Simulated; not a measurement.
# Ru3B2Th, PBE: a self-consistent calculation at fixed positions

Program: an electronic-structure code (development build), plane waves with its own PAW datasets. The cell is disordered. It was generated, and needn't be a real material.

## Input

Lengths are in Å, energies in eV and positions fractional. Keys for the starting density, mixing and convergence are left out.

```yaml
crystal:
  lattice:
    - [4.877473, 0.352856, -0.018828]
    - [-0.702135, 2.343174, -3.781173]
    - [-0.617207, 4.590651, 0.598424]
  atoms:
    - { symbol: Ru, position: [0.427217, 0.991605, 0.046108] }
    - { symbol: Ru, position: [0.907144, 0.34112, 0.274491] }
    - { symbol: Ru, position: [0.498587, 0.440103, 0.495824] }
    - { symbol: B, position: [0.554865, 0.954802, 0.522229] }
    - { symbol: B, position: [0.596844, 0.607519, 0.931862] }
    - { symbol: Th, position: [0.059593, 0.707525, 0.643975] }
kpoints:
  mp_grid: { grid: [4, 5, 4], shift: [0.0, 0.5, 0.5] }
magnetization:
  spin_polarized: false
scf:
  occupations: { method: fermi_dirac }
  lower_state_search: "off"
hamiltonian:
  pseudopotentials: { kind: paw }
  xc: pbe
basis:
  ecutwfc: 420
```

## Result

- Free energy: -31180.2507 eV per cell, -5196.7084 eV per atom (its zero depends on the PAW datasets)
- Energy extrapolated to zero smearing: -31180.1614 eV per cell
- Valence electrons: 66
- k-points at the start of the run: 40
- Spin: not polarised

Electrons near each atom are the smooth valence density's integral over a sphere (radii in Å: Ru 1.40, B 1.15, Th 1.40). The spheres may overlap, only waves up to 11 Å⁻¹ are summed, and the values aren't ionic charges.

| Atom | Electrons |
|---|---|
| Ru 1 | 15.22 |
| Ru 2 | 15.42 |
| Ru 3 | 15.50 |
| B 4 | 3.05 |
| B 5 | 2.86 |
| Th 6 | 8.84 |

Long-wave Fourier components of the smooth valence density, as its integral over the cell times exp(-iG·r), in electrons:

| h k l | d, Å | Re | Im |
|---|---|---|---|
| 1 0 0 | 4.857 | -10.7 | 0.60 |
| 0 0 1 | 4.229 | -6.62 | -9.68 |
| 0 1 0 | 4.058 | -6.93 | -6.01 |
| 0 1 1 | 3.846 | 6.19 | 5.03 |
| 1 -1 0 | 3.276 | -11.9 | -6.25 |
| 1 0 -1 | 3.212 | -7.23 | -0.71 |
| 1 -1 -1 | 3.184 | -18.2 | -9.50 |
| 1 0 1 | 3.167 | 3.05 | -6.85 |
| 1 1 0 | 2.974 | 0.05 | -8.15 |
| 1 1 1 | 2.871 | -27.6 | -7.49 |
| 0 1 -1 | 2.457 | 22.6 | 1.69 |
| 2 0 0 | 2.429 | 17.9 | 10.5 |
| 0 1 2 | 2.317 | 7.22 | -2.06 |
| 1 -1 1 | 2.239 | -6.70 | 7.25 |

This state isn't known to be the ground state.
